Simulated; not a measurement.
# Pd3Co, r2SCAN: a self-consistent calculation at fixed positions

Program: an electronic-structure code (development build), plane waves with its own PAW datasets. The cell is a known structure type with other elements put in, at an estimated volume. It was generated, and needn't be a real material.

## Input

Lengths are in Å, energies in eV and positions fractional. Keys for the starting density, mixing and convergence are left out.

```yaml
crystal:
  lattice:
    - [3.787716, 0.0, 0.0]
    - [0.0, 3.787716, 0.0]
    - [0.0, 0.0, 3.787716]
  atoms:
    - { symbol: Pd, position: [0.0, 0.5, 0.5] }
    - { symbol: Pd, position: [0.5, 0.0, 0.5] }
    - { symbol: Pd, position: [0.5, 0.5, 0.0] }
    - { symbol: Co, position: [0.0, 0.0, 0.0] }
kpoints:
  mp_grid: { grid: [5, 5, 5], shift: [0.5, 0.5, 0.5] }
magnetization:
  spin_polarized: false
scf:
  occupations: { method: fermi_dirac }
  lower_state_search: "off"
hamiltonian:
  pseudopotentials: { kind: paw }
  xc: r2scan
basis:
  ecutwfc: 500
```

## Result

- Free energy: -26087.7785 eV per cell, -6521.9446 eV per atom (its zero depends on the PAW datasets)
- Energy extrapolated to zero smearing: -26087.6426 eV per cell
- Valence electrons: 71
- k-points at the start of the run: 10
- Spin: not polarised

Electrons near each atom are the smooth valence density's integral over a sphere (radii in Å: Pd 1.40, Co 1.39). The spheres may overlap, only waves up to 11 Å⁻¹ are summed, and the values aren't ionic charges.

| Atom | Electrons |
|---|---|
| Pd 1 | 17.52 |
| Pd 2 | 17.52 |
| Pd 3 | 17.52 |
| Co 4 | 16.58 |

Long-wave Fourier components of the smooth valence density, as its integral over the cell times exp(-iG·r), in electrons:

| h k l | d, Å | Re | Im |
|---|---|---|---|
| 0 0 1 | 3.788 | 0.35 | 0.00 |
| 0 1 0 | 3.788 | 0.35 | 0.00 |
| 1 0 0 | 3.788 | 0.35 | 0.00 |
| 0 1 1 | 2.678 | 1.26 | 0.00 |
| 0 1 -1 | 2.678 | 1.26 | 0.00 |
| 1 0 1 | 2.678 | 1.26 | 0.00 |
| 1 0 -1 | 2.678 | 1.26 | 0.00 |
| 1 1 0 | 2.678 | 1.26 | 0.00 |
| 1 -1 0 | 2.678 | 1.26 | 0.00 |
| 1 1 1 | 2.187 | 35.4 | 0.00 |
| 1 1 -1 | 2.187 | 35.4 | 0.00 |
| 1 -1 1 | 2.187 | 35.4 | 0.00 |
| 1 -1 -1 | 2.187 | 35.4 | 0.00 |
| 0 0 2 | 1.894 | 29.5 | 0.00 |

This state isn't known to be the ground state.
